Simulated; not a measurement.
# Pu2O4, LDA: a self-consistent calculation at fixed positions

Program: an electronic-structure code (development build), plane waves with its own PAW datasets. The cell is a known structure type with other elements put in, at an estimated volume. It was generated, and needn't be a real material.

## Input

Lengths are in Å, energies in eV and positions fractional. Keys for the starting density, mixing and convergence are left out.

```yaml
crystal:
  lattice:
    - [2.70134591, 2.70134591, 0.0]
    - [-2.70134591, 2.70134591, 0.0]
    - [0.0, 0.0, 5.40269182]
  atoms:
    - { symbol: Pu, position: [0.0, 0.0, 0.0], spin: 4.0 }
    - { symbol: Pu, position: [0.5, 0.5, 0.5], spin: 4.0 }
    - { symbol: O, position: [0.5, 0.0, 0.25] }
    - { symbol: O, position: [0.0, 0.5, 0.75] }
    - { symbol: O, position: [0.5, 0.0, 0.75] }
    - { symbol: O, position: [0.0, 0.5, 0.25] }
kpoints:
  mp_grid: { grid: [5, 5, 4], shift: [0.5, 0.5, 0.5] }
magnetization:
  spin_polarized: true
scf:
  occupations: { method: gaussian, width: 0.0553 }
hamiltonian:
  pseudopotentials: { kind: paw }
  xc: lda
basis:
  ecutwfc: 420
```

## Result

- Free energy: -31585.3638 eV per cell, -5264.2273 eV per atom (its zero depends on the PAW datasets)
- Energy extrapolated to zero smearing: -31585.3590 eV per cell
- Valence electrons: 56
- k-points at the start of the run: 12
- Spin: collinear
- Total spin moment of the cell: about 8.0 μB

Electrons near each atom are the smooth valence density's integral over a sphere (radii in Å: Pu 1.40, O 0.95). The spheres may overlap, only waves up to 11 Å⁻¹ are summed, and the values aren't ionic charges. The spin moments are the program's own, from other spheres that don't overlap.

| Atom | Electrons | Spin moment, μB |
|---|---|---|
| Pu 1 | 13.32 | 3.73 |
| Pu 2 | 13.32 | 3.73 |
| O 3 | 5.67 | -0.12 |
| O 4 | 5.67 | -0.12 |
| O 5 | 5.67 | -0.12 |
| O 6 | 5.67 | -0.12 |

Long-wave Fourier components of the smooth valence density, as the integral over the cell of the density times exp(-iG·r), in electrons:

| h k l | d, Å | Re | Im |
|---|---|---|---|
| 0 1 1 | 3.119 | 15.6 | 0.00 |
| 0 1 -1 | 3.119 | 15.6 | 0.00 |
| 1 0 1 | 3.119 | 15.6 | 0.00 |
| 1 0 -1 | 3.119 | 15.6 | 0.00 |
| 1 -1 0 | 2.701 | -3.95 | 0.00 |
| 0 0 2 | 2.701 | -3.95 | 0.00 |
| 1 1 0 | 2.701 | -3.95 | 0.00 |
| 1 -1 2 | 1.910 | 17.3 | 0.00 |
| 1 -1 -2 | 1.910 | 17.3 | 0.00 |
| 2 0 0 | 1.910 | 17.3 | 0.00 |
| 0 2 0 | 1.910 | 17.3 | 0.00 |
| 1 1 2 | 1.910 | 17.3 | 0.00 |
| 1 1 -2 | 1.910 | 17.3 | 0.00 |
| 2 -1 1 | 1.629 | 3.36 | 0.00 |

This state isn't known to be the ground state. An open f shell has many self-consistent states, and a run often ends in a higher one.
